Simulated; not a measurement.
# S2Tl3LaO6, r2SCAN: a self-consistent calculation at fixed positions

Program: an electronic-structure code (development build), plane waves with its own PAW datasets. The cell is a known structure type with other elements put in, then strained and with its atoms displaced. It was generated, and needn't be a real material.

## Input

Lengths are in Å, energies in eV and positions fractional. Keys for the starting density, mixing and convergence are left out.

```yaml
crystal:
  lattice:
    - [3.110309, 5.236583, -0.039054]
    - [-2.703039, 5.001446, -0.041272]
    - [0.002796, -0.058475, 7.771894]
  atoms:
    - { symbol: S, position: [0.337659, 0.320553, 0.193517] }
    - { symbol: S, position: [0.649857, 0.676163, 0.803632] }
    - { symbol: Tl, position: [0.329255, 0.334313, 0.616922] }
    - { symbol: Tl, position: [0.675253, 0.665688, 0.38651] }
    - { symbol: La, position: [0.008661, 0.995917, 0.498678] }
    - { symbol: O, position: [0.220303, 0.199044, 0.286619] }
    - { symbol: O, position: [0.60165, 0.19023, 0.287481] }
    - { symbol: O, position: [0.205869, 0.597187, 0.27891] }
    - { symbol: O, position: [0.395528, 0.796536, 0.715611] }
    - { symbol: O, position: [0.795825, 0.806016, 0.723419] }
    - { symbol: O, position: [0.801282, 0.399687, 0.711262] }
    - { symbol: Tl, position: [0.000288, 0.011263, 0.996465] }
kpoints:
  mp_grid: { grid: [4, 4, 3], shift: [0.5, 0.0, 0.5] }
magnetization:
  spin_polarized: false
scf:
  occupations: { method: fermi_dirac }
  lower_state_search: "off"
hamiltonian:
  pseudopotentials: { kind: paw }
  xc: r2scan
basis:
  ecutwfc: 500
```

## Result

- Free energy: -45861.9788 eV per cell, -3821.8316 eV per atom (its zero depends on the PAW datasets)
- Energy extrapolated to zero smearing: -45861.8695 eV per cell
- Valence electrons: 98
- k-points at the start of the run: 24
- Spin: not polarised

Electrons near each atom are the smooth valence density's integral over a sphere (radii in Å: S 1.32, Tl 1.40, La 1.40, O 0.95). The spheres may overlap, only waves up to 11 Å⁻¹ are summed, and the values aren't ionic charges.

| Atom | Electrons |
|---|---|
| S 1 | 8.69 |
| S 2 | 8.23 |
| Tl 3 | 11.23 |
| Tl 4 | 11.24 |
| La 5 | 8.14 |
| O 6 | 6.05 |
| O 7 | 5.86 |
| O 8 | 5.95 |
| O 9 | 5.94 |
| O 10 | 5.86 |
| O 11 | 5.92 |
| Tl 12 | 11.12 |

Long-wave Fourier components of the smooth valence density, as its integral over the cell times exp(-iG·r), in electrons:

| h k l | d, Å | Re | Im |
|---|---|---|---|
| 0 0 1 | 7.771 | -18.8 | 0.40 |
| 1 0 0 | 5.226 | 0.32 | -0.75 |
| 1 1 0 | 5.106 | -0.03 | -0.22 |
| 0 1 0 | 4.878 | 1.49 | -0.56 |
| 1 0 -1 | 4.349 | 17.2 | -0.44 |
| 1 0 1 | 4.324 | 0.13 | 0.51 |
| 1 1 -1 | 4.298 | -0.16 | -1.39 |
| 1 1 1 | 4.237 | 18.6 | 0.89 |
| 0 1 -1 | 4.148 | 17.9 | -0.32 |
| 0 1 1 | 4.115 | 0.18 | -0.51 |
| 0 0 2 | 3.886 | -16.3 | 0.56 |
| 1 0 -2 | 3.128 | 25.7 | 0.24 |
| 1 1 -2 | 3.115 | 4.53 | -1.21 |
| 1 0 2 | 3.109 | 3.85 | 0.38 |

This state isn't known to be the ground state.
